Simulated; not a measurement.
# P2NiNa, a composed functional +U: a self-consistent calculation at fixed positions

Program: an electronic-structure code (development build), plane waves with its own PAW datasets. The cell is a known structure type with other elements put in, then strained and with its atoms displaced. It was generated, and needn't be a real material.

## Input

Lengths are in Å, energies in eV and positions fractional. Keys for the starting density, mixing and convergence are left out.

```yaml
crystal:
  lattice:
    - [0.032708, 3.182258, 0.029206]
    - [2.92786, -1.560651, -0.058553]
    - [-0.678744, 1.529571, -5.750194]
  atoms:
    - { symbol: P, position: [0.282694, 0.788749, 0.206512] }
    - { symbol: P, position: [0.707648, 0.215605, 0.781303] }
    - { symbol: Ni, position: [0.049402, 0.049881, 0.005048] }
    - { symbol: Na, position: [0.486849, 0.499829, 0.502593] }
kpoints:
  mp_grid: { grid: [6, 6, 3], shift: [0.5, 0.0, 0.0] }
magnetization:
  spin_polarized: false
scf:
  occupations: { method: fermi_dirac }
  lower_state_search: "off"
hamiltonian:
  pseudopotentials: { kind: paw }
  xc:
    exchange: { pbe: { weight: 1.0, kappa: 0.97, mu: 0.1579 } }
    correlation: { pbe: { weight: 1.0, beta: 0.0461 } }
  hubbard: { projectors: atomic, sites: [{ species: Ni, l: d, u_eff: 5.51 }] }
basis:
  ecutwfc: 420
```

## Result

- Free energy: -8793.5058 eV per cell, -2198.3765 eV per atom (its zero depends on the PAW datasets)
- Energy extrapolated to zero smearing: -8793.4845 eV per cell
- Valence electrons: 37
- k-points at the start of the run: 54
- Spin: not polarised

Electrons near each atom are the smooth valence density's integral over a sphere (radii in Å: P 1.39, Ni 1.38, Na 1.40). The spheres may overlap, only waves up to 11 Å⁻¹ are summed, and the values aren't ionic charges.

| Atom | Electrons |
|---|---|
| P 1 | 4.81 |
| P 2 | 4.78 |
| Ni 3 | 18.66 |
| Na 4 | 8.83 |

Eigenvalues of the Hubbard occupation matrices (for one spin):

- Ni 3 3d: 0.85 0.86 0.96 0.97 0.97

Long-wave Fourier components of the smooth valence density, as its integral over the cell times exp(-iG·r), in electrons:

| h k l | d, Å | Re | Im |
|---|---|---|---|
| 0 0 1 | 5.774 | 10.2 | -0.33 |
| 0 1 0 | 2.928 | 7.07 | -4.19 |
| 0 0 2 | 2.887 | 17.1 | -1.29 |
| 1 0 0 | 2.780 | 5.49 | -4.59 |
| 0 1 -1 | 2.729 | 16.3 | -3.38 |
| 1 -1 1 | 2.718 | 6.09 | -0.85 |
| 1 0 1 | 2.696 | 15.8 | -4.14 |
| 1 -1 0 | 2.677 | 16.5 | 0.41 |
| 0 1 1 | 2.508 | 19.9 | -4.27 |
| 1 0 -1 | 2.350 | 18.7 | -2.73 |
| 1 -1 2 | 2.287 | 18.6 | -0.29 |
| 1 -1 -1 | 2.216 | 5.48 | -0.19 |
| 1 0 2 | 2.204 | 4.66 | -4.49 |
| 0 1 -2 | 2.172 | 4.56 | -2.91 |

This state isn't known to be the ground state.
